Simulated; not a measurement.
# Ag2Sn2Nb2, a composed functional: a self-consistent calculation at fixed positions

Program: an electronic-structure code (development build), plane waves with its own PAW datasets. The cell is a known structure type with other elements put in, then strained and with its atoms displaced. It was generated, and needn't be a real material.

## Input

Lengths are in Å, energies in eV and positions fractional. Keys for the starting density, mixing and convergence are left out.

```yaml
crystal:
  lattice:
    - [-2.146379, 3.31353, 3.722673]
    - [4.245288, 0.014342, -0.04059]
    - [2.16899, 3.423291, -3.809799]
  atoms:
    - { symbol: Ag, position: [0.90461, 0.698652, 0.531469] }
    - { symbol: Ag, position: [0.457802, 0.677331, 0.102428] }
    - { symbol: Sn, position: [0.31656, 0.008658, 0.289058] }
    - { symbol: Sn, position: [0.712251, 0.002547, 0.693011] }
    - { symbol: Nb, position: [0.311165, 0.312988, 0.700996] }
    - { symbol: Nb, position: [0.886175, 0.378962, 0.116131] }
kpoints:
  mp_grid: { grid: [2, 3, 2], shift: [0, 0, 0] }
magnetization:
  spin_polarized: false
scf:
  occupations: { method: fermi_dirac }
hamiltonian:
  pseudopotentials: { kind: paw }
  xc:
    exchange: pbe
    correlation: pbe
    exx: { coeff: 0.404, omega: 0.318 }
basis:
  ecutwfc: 420
```

## Result

The hybrid ran on the mesh above. Its free energy and density were then corrected to a 4×5×4 mesh, by adding the change that a PBE run showed between the two meshes.

- Free energy: -36361.9026 eV per cell, -6060.3171 eV per atom (its zero depends on the PAW datasets)
- Valence electrons: 92
- k-points at the start of the run: 8
- Spin: not polarised

Electrons near each atom are the smooth valence density's integral over a sphere (radii in Å: Ag 1.40, Sn 1.40, Nb 1.40). The spheres may overlap, only waves up to 11 Å⁻¹ are summed, and the values aren't ionic charges.

| Atom | Electrons |
|---|---|
| Ag 1 | 18.59 |
| Ag 2 | 18.63 |
| Sn 3 | 12.75 |
| Sn 4 | 12.71 |
| Nb 5 | 11.17 |
| Nb 6 | 11.08 |

Long-wave Fourier components of the smooth valence density, as its integral over the cell times exp(-iG·r), in electrons:

| h k l | d, Å | Re | Im |
|---|---|---|---|
| 0 0 1 | 5.073 | -5.12 | -4.02 |
| 1 0 0 | 4.945 | -5.57 | 2.79 |
| 1 0 -1 | 3.744 | -5.33 | -11.1 |
| 1 -1 -1 | 3.723 | -2.65 | 10.5 |
| 0 1 0 | 3.663 | -0.94 | 12.6 |
| 0 1 1 | 3.601 | -1.52 | -1.24 |
| 1 -1 0 | 3.581 | 0.93 | 1.06 |
| 1 0 1 | 3.368 | -24.7 | -0.49 |
| 1 -1 -2 | 2.635 | -12.8 | -5.36 |
| 2 -1 -1 | 2.591 | -12.3 | -4.10 |
| 0 1 -1 | 2.585 | -13.0 | -6.19 |
| 1 1 0 | 2.558 | -10.6 | -2.57 |
| 0 0 2 | 2.536 | -1.96 | -24.4 |
| 0 1 2 | 2.521 | -7.53 | 26.0 |

This state isn't known to be the ground state.
